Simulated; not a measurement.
# SnZn2, PBE: a self-consistent calculation at fixed positions

Program: an electronic-structure code (development build), plane waves with its own PAW datasets. The cell is a known structure type with other elements put in, then strained and with its atoms displaced. It was generated, and needn't be a real material.

## Input

Lengths are in Å, energies in eV and positions fractional. Keys for the starting density, mixing and convergence are left out.

```yaml
crystal:
  lattice:
    - [-0.021859, 3.350954, 3.258307]
    - [3.326229, -0.030414, 3.266863]
    - [3.34156, 3.374841, -0.045745]
  atoms:
    - { symbol: Sn, position: [0.002281, 0.981539, 0.002135] }
    - { symbol: Zn, position: [0.284832, 0.244815, 0.220959] }
    - { symbol: Zn, position: [0.664898, 0.746554, 0.791096] }
kpoints:
  mp_grid: { grid: [5, 5, 5], shift: [0.0, 0.5, 0.5] }
magnetization:
  spin_polarized: false
scf:
  occupations: { method: fermi_dirac }
  lower_state_search: "off"
hamiltonian:
  pseudopotentials: { kind: paw }
  xc: pbe
basis:
  ecutwfc: 420
```

## Result

- Free energy: -12661.6555 eV per cell, -4220.5518 eV per atom (its zero depends on the PAW datasets)
- Energy extrapolated to zero smearing: -12661.6382 eV per cell
- Valence electrons: 38
- k-points at the start of the run: 63
- Spin: not polarised

Electrons near each atom are the smooth valence density's integral over a sphere (radii in Å: Sn 1.40, Zn 1.40). The spheres may overlap, only waves up to 11 Å⁻¹ are summed, and the values aren't ionic charges.

| Atom | Electrons |
|---|---|
| Sn 1 | 12.27 |
| Zn 2 | 11.05 |
| Zn 3 | 11.08 |

Long-wave Fourier components of the smooth valence density, as its integral over the cell times exp(-iG·r), in electrons:

| h k l | d, Å | Re | Im |
|---|---|---|---|
| 0 0 1 | 3.885 | 14.0 | -0.29 |
| 0 1 0 | 3.860 | 9.84 | 1.14 |
| 1 0 0 | 3.847 | 2.90 | -1.25 |
| 1 1 1 | 3.813 | 12.5 | 1.27 |
| 1 0 1 | 3.378 | -8.55 | -2.37 |
| 0 1 1 | 3.345 | -8.48 | 1.10 |
| 1 1 0 | 3.285 | -7.40 | -2.13 |
| 1 -1 0 | 2.379 | 19.7 | 0.94 |
| 0 1 -1 | 2.374 | 20.5 | 1.75 |
| 1 1 2 | 2.374 | 20.9 | 2.07 |
| 1 0 -1 | 2.357 | 18.0 | 2.32 |
| 2 1 1 | 2.336 | 18.0 | 4.19 |
| 1 2 1 | 2.331 | 20.1 | 3.74 |
| 1 0 2 | 2.040 | 4.47 | -0.31 |

This state isn't known to be the ground state.
